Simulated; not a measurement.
# O6Ho2H6, r2SCAN: a self-consistent calculation at fixed positions

Program: an electronic-structure code (development build), plane waves with its own PAW datasets. The cell is strained, with displaced atoms. It was generated, and needn't be a real material.

## Input

Lengths are in Å, energies in eV and positions fractional. Keys for the starting density, mixing and convergence are left out.

```yaml
crystal:
  lattice:
    - [6.199279, 0.001383, 0.015755]
    - [-3.098442, 5.429933, -0.021169]
    - [0.008934, -0.008702, 3.538072]
  atoms:
    - { symbol: O, position: [0.391067, 0.310307, 0.23019] }
    - { symbol: O, position: [0.081141, 0.38953, 0.75429] }
    - { symbol: O, position: [0.680051, 0.079077, 0.242919] }
    - { symbol: O, position: [0.607671, 0.693511, 0.755231] }
    - { symbol: O, position: [0.916901, 0.620348, 0.2409] }
    - { symbol: O, position: [0.306664, 0.918988, 0.758344] }
    - { symbol: Ho, position: [0.337171, 0.661832, 0.249827] }
    - { symbol: Ho, position: [0.668429, 0.344311, 0.747316] }
    - { symbol: H, position: [0.278479, 0.137934, 0.252202] }
    - { symbol: H, position: [0.138295, 0.270548, 0.749609] }
    - { symbol: H, position: [0.855622, 0.140418, 0.233843] }
    - { symbol: H, position: [0.719179, 0.8617, 0.744933] }
    - { symbol: H, position: [0.858918, 0.731423, 0.251037] }
    - { symbol: H, position: [0.140133, 0.864159, 0.748208] }
kpoints:
  mp_grid: { grid: [4, 4, 5], shift: [0.5, 0.0, 0.0] }
magnetization:
  spin_polarized: false
scf:
  occupations: { method: fermi_dirac }
  lower_state_search: standard
hamiltonian:
  pseudopotentials: { kind: paw }
  xc: r2scan
basis:
  ecutwfc: 500
```

## Result

- Free energy: -26174.5061 eV per cell, -1869.6076 eV per atom (its zero depends on the PAW datasets)
- Energy extrapolated to zero smearing: -26174.1382 eV per cell
- Valence electrons: 84
- k-points at the start of the run: 40
- Spin: not polarised

Electrons near each atom are the smooth valence density's integral over a sphere (radii in Å: O 0.95, Ho 1.40, H 0.66). The spheres may overlap, only waves up to 11 Å⁻¹ are summed, and the values aren't ionic charges.

| Atom | Electrons |
|---|---|
| O 1 | 5.92 |
| O 2 | 5.89 |
| O 3 | 5.89 |
| O 4 | 5.94 |
| O 5 | 5.93 |
| O 6 | 5.93 |
| Ho 7 | 18.78 |
| Ho 8 | 18.78 |
| H 9 | 1.09 |
| H 10 | 1.06 |
| H 11 | 1.09 |
| H 12 | 1.16 |
| H 13 | 1.18 |
| H 14 | 1.22 |

Long-wave Fourier components of the smooth valence density, as its integral over the cell times exp(-iG·r), in electrons:

| h k l | d, Å | Re | Im |
|---|---|---|---|
| 0 1 0 | 5.431 | -20.1 | 0.74 |
| 1 0 0 | 5.385 | -19.6 | 0.16 |
| 1 -1 0 | 5.383 | -17.0 | -0.33 |
| 0 0 1 | 3.538 | 1.51 | 0.05 |
| 1 1 0 | 3.127 | 15.7 | -0.74 |
| 1 -2 0 | 3.126 | 15.3 | 0.05 |
| 2 -1 0 | 3.100 | 16.6 | -0.77 |
| 0 1 -1 | 2.971 | -15.1 | 0.42 |
| 1 -1 1 | 2.966 | 16.1 | -0.23 |
| 1 0 1 | 2.960 | -15.5 | 0.32 |
| 0 1 1 | 2.958 | 15.0 | -0.65 |
| 1 0 -1 | 2.954 | 15.0 | -1.15 |
| 1 -1 -1 | 2.947 | -15.5 | 0.01 |
| 0 2 0 | 2.715 | -12.5 | 0.57 |

This state isn't known to be the ground state.
